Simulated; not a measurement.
# Sr2BeMgO6, r2SCAN: a self-consistent calculation at fixed positions

Program: an electronic-structure code (development build), plane waves with its own PAW datasets. The cell is a known structure type with other elements put in, at an estimated volume, with no exact symmetry. It was generated, and needn't be a real material.

## Input

Lengths are in Å, energies in eV and positions fractional. Keys for the starting density, mixing and convergence are left out.

```yaml
crystal:
  lattice:
    - [-0.02063048, 5.41677141, -0.00154441]
    - [5.36175579, -0.02098858, -0.01963422]
    - [2.68268688, 2.69837304, -3.81012647]
  atoms:
    - { symbol: Sr, position: [0.23492, 0.744386, 0.498425] }
    - { symbol: Sr, position: [0.749277, 0.239938, 0.493279] }
    - { symbol: Be, position: [0.992591, 0.001081, 0.011465] }
    - { symbol: Mg, position: [0.51407, 0.51606, 0.976392] }
    - { symbol: O, position: [0.244433, 0.237045, 0.512849] }
    - { symbol: O, position: [0.744041, 0.757467, 0.498798] }
    - { symbol: O, position: [0.203888, 0.257435, 0.016972] }
    - { symbol: O, position: [0.780991, 0.733954, 0.993015] }
    - { symbol: O, position: [0.269903, 0.784991, 0.988909] }
    - { symbol: O, position: [0.7357, 0.206, 0.013221] }
kpoints:
  mp_grid: { grid: [4, 4, 5], shift: [0.0, 0.0, 0.0] }
magnetization:
  spin_polarized: false
scf:
  occupations: { method: fermi_dirac }
  lower_state_search: "off"
hamiltonian:
  pseudopotentials: { kind: paw }
  xc: r2scan
basis:
  ecutwfc: 500
```

## Result

- Free energy: -12544.9262 eV per cell, -1254.4926 eV per atom (its zero depends on the PAW datasets)
- Energy extrapolated to zero smearing: -12544.7391 eV per cell
- Valence electrons: 68
- k-points at the start of the run: 42
- Spin: not polarised

Electrons near each atom are the smooth valence density's integral over a sphere (radii in Å: Sr 1.40, Be 1.31, Mg 1.40, O 0.95). The spheres may overlap, only waves up to 11 Å⁻¹ are summed, and the values aren't ionic charges.

| Atom | Electrons |
|---|---|
| Sr 1 | 8.10 |
| Sr 2 | 8.12 |
| Be 3 | 3.04 |
| Mg 4 | 10.64 |
| O 5 | 5.54 |
| O 6 | 5.64 |
| O 7 | 5.59 |
| O 8 | 5.59 |
| O 9 | 5.58 |
| O 10 | 5.59 |

Long-wave Fourier components of the smooth valence density, as its integral over the cell times exp(-iG·r), in electrons:

| h k l | d, Å | Re | Im |
|---|---|---|---|
| 1 0 1 | 4.412 | -5.69 | -0.55 |
| 1 0 0 | 4.410 | -5.22 | 0.98 |
| 0 1 1 | 4.395 | -7.61 | -0.47 |
| 0 1 0 | 4.367 | -4.49 | 0.93 |
| 1 -1 0 | 3.825 | 6.50 | 1.00 |
| 0 0 1 | 3.800 | 6.80 | 0.78 |
| 1 1 1 | 3.796 | 6.66 | -2.06 |
| 2 0 1 | 2.708 | 7.72 | 0.99 |
| 1 -1 -1 | 2.702 | 6.30 | -0.82 |
| 1 1 2 | 2.692 | 6.66 | 1.95 |
| 1 -1 1 | 2.690 | 6.83 | 1.80 |
| 0 2 1 | 2.681 | 7.74 | 0.00 |
| 1 1 0 | 2.678 | 6.35 | -1.45 |
| 2 -1 0 | 2.312 | -3.67 | 0.77 |

This state isn't known to be the ground state.
